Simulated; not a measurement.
# SnTl2As2S6, PBE: a self-consistent calculation at fixed positions

Program: an electronic-structure code (development build), plane waves with its own PAW datasets. The cell is strained, with displaced atoms. It was generated, and needn't be a real material.

## Input

Lengths are in Å, energies in eV and positions fractional. Keys for the starting density, mixing and convergence are left out.

```yaml
crystal:
  lattice:
    - [6.823626, 0.240868, 0.174142]
    - [-3.203215, 5.568665, -0.077901]
    - [0.186759, 0.011355, 7.183524]
  atoms:
    - { symbol: Sn, position: [0.04117, 0.985199, 0.971575] }
    - { symbol: Tl, position: [0.302985, 0.631007, 0.35442] }
    - { symbol: Tl, position: [0.694703, 0.347733, 0.643957] }
    - { symbol: As, position: [0.321333, 0.634808, 0.911937] }
    - { symbol: As, position: [0.659388, 0.359588, 0.081287] }
    - { symbol: S, position: [0.196911, 0.336774, 0.804464] }
    - { symbol: S, position: [0.665403, 0.927904, 0.795949] }
    - { symbol: S, position: [0.179575, 0.823218, 0.751149] }
    - { symbol: S, position: [0.806968, 0.675655, 0.222019] }
    - { symbol: S, position: [0.387456, 0.159005, 0.221001] }
    - { symbol: S, position: [0.878937, 0.162812, 0.258994] }
kpoints:
  mp_grid: { grid: [3, 3, 3], shift: [0.5, 0.0, 0.5] }
magnetization:
  spin_polarized: false
scf:
  occupations: { method: fermi_dirac }
  lower_state_search: "off"
hamiltonian:
  pseudopotentials: { kind: paw }
  xc: pbe
basis:
  ecutwfc: 420
```

## Result

- Free energy: -44035.6447 eV per cell, -4003.2404 eV per atom (its zero depends on the PAW datasets)
- Energy extrapolated to zero smearing: -44035.6307 eV per cell
- Valence electrons: 106
- k-points at the start of the run: 14
- Spin: not polarised

Electrons near each atom are the smooth valence density's integral over a sphere (radii in Å: Sn 1.40, Tl 1.40, As 1.40, S 1.32). The spheres may overlap, only waves up to 11 Å⁻¹ are summed, and the values aren't ionic charges.

| Atom | Electrons |
|---|---|
| Sn 1 | 12.38 |
| Tl 2 | 11.14 |
| Tl 3 | 11.16 |
| As 4 | 14.75 |
| As 5 | 14.68 |
| S 6 | 5.96 |
| S 7 | 5.25 |
| S 8 | 5.48 |
| S 9 | 5.48 |
| S 10 | 5.63 |
| S 11 | 5.12 |

Long-wave Fourier components of the smooth valence density, as the integral over the cell of the density times exp(-iG·r), in electrons:

| h k l | d, Å | Re | Im |
|---|---|---|---|
| 0 0 1 | 7.176 | 26.6 | 2.13 |
| 1 0 0 | 6.030 | -5.94 | -3.70 |
| 0 1 0 | 5.678 | -11.7 | -1.71 |
| 1 -1 0 | 5.660 | -6.70 | -2.45 |
| 1 0 1 | 4.724 | 8.43 | -1.62 |
| 1 -1 1 | 4.539 | 5.09 | -6.18 |
| 1 0 -1 | 4.516 | -2.12 | -5.16 |
| 0 1 1 | 4.454 | 0.77 | 3.66 |
| 0 1 -1 | 4.452 | 7.74 | -2.47 |
| 1 -1 -1 | 4.355 | 14.3 | -1.30 |
| 0 0 2 | 3.588 | -3.01 | 5.60 |
| 1 1 0 | 3.414 | 38.5 | 3.42 |
| 2 -1 0 | 3.402 | 38.9 | -0.81 |
| 1 -2 0 | 3.211 | 34.1 | -2.25 |

This state isn't known to be the ground state.
